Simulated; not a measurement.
# Eu2Pt2Si4, r2SCAN: a self-consistent calculation at fixed positions

Program: an electronic-structure code (development build), plane waves with its own PAW datasets. The cell is a known structure type with other elements put in, at an estimated volume. It was generated, and needn't be a real material.

## Input

Lengths are in Å, energies in eV and positions fractional. Keys for the starting density, mixing and convergence are left out.

```yaml
crystal:
  lattice:
    - [4.27830231, 0.0, 0.0]
    - [2.13915115, -8.34009579, 0.0]
    - [0.0, 0.0, -4.22841551]
  atoms:
    - { symbol: Eu, position: [0.107, 0.786, 0.75], spin: 7.0 }
    - { symbol: Eu, position: [0.893, 0.214, 0.25], spin: -7.0 }
    - { symbol: Pt, position: [0.316, 0.368, 0.75], spin: 0.0 }
    - { symbol: Pt, position: [0.684, 0.632, 0.25], spin: 0.0 }
    - { symbol: Si, position: [0.749, 0.502, 0.75], spin: 0.0 }
    - { symbol: Si, position: [0.251, 0.498, 0.25], spin: 0.0 }
    - { symbol: Si, position: [0.457, 0.086, 0.75], spin: 0.0 }
    - { symbol: Si, position: [0.543, 0.914, 0.25], spin: 0.0 }
kpoints:
  mp_grid: { grid: [4, 2, 4], shift: [0.0, 0.0, 0.5] }
magnetization:
  spin_polarized: true
scf:
  occupations: { method: gaussian, width: 0.0779 }
  lower_state_search: "off"
hamiltonian:
  pseudopotentials: { kind: paw }
  xc: r2scan
basis:
  ecutwfc: 500
```

## Result

- Free energy: -45197.6364 eV per cell, -5649.7045 eV per atom (its zero depends on the PAW datasets)
- Energy extrapolated to zero smearing: -45197.6317 eV per cell
- Valence electrons: 86
- k-points at the start of the run: 12
- Spin: collinear
- Total spin moment of the cell: about 0.0 μB

Electrons near each atom are the smooth valence density's integral over a sphere (radii in Å: Eu 1.40, Pt 1.40, Si 1.40). The spheres may overlap, only waves up to 11 Å⁻¹ are summed, and the values aren't ionic charges. The spin moments are the program's own, from other spheres that don't overlap.

| Atom | Electrons | Spin moment, μB |
|---|---|---|
| Eu 1 | 14.83 | 6.70 |
| Eu 2 | 14.83 | -6.70 |
| Pt 3 | 17.50 | 0.00 |
| Pt 4 | 17.50 | 0.00 |
| Si 5 | 3.89 | 0.01 |
| Si 6 | 3.89 | -0.01 |
| Si 7 | 3.44 | 0.01 |
| Si 8 | 3.44 | -0.01 |

Long-wave Fourier components of the smooth valence density, as its integral over the cell times exp(-iG·r), in electrons:

| h k l | d, Å | Re | Im |
|---|---|---|---|
| 0 1 0 | 8.340 | -16.6 | 0.00 |
| 0 2 0 | 4.170 | -18.5 | 0.00 |
| 1 1 0 | 4.144 | 4.16 | 0.00 |
| 1 0 0 | 4.144 | 4.16 | 0.00 |
| 0 1 1 | 3.771 | -1.48 | 0.00 |
| 0 1 -1 | 3.771 | 1.48 | 0.00 |
| 1 2 0 | 3.391 | 11.7 | 0.00 |
| 1 -1 0 | 3.391 | 11.7 | 0.00 |
| 0 2 1 | 2.969 | -27.9 | 0.00 |
| 0 2 -1 | 2.969 | 27.9 | 0.00 |
| 1 0 1 | 2.960 | 30.0 | 0.00 |
| 1 0 -1 | 2.960 | -30.0 | 0.00 |
| 1 1 1 | 2.960 | -30.0 | 0.00 |
| 1 1 -1 | 2.960 | 30.0 | 0.00 |

This state isn't known to be the ground state.
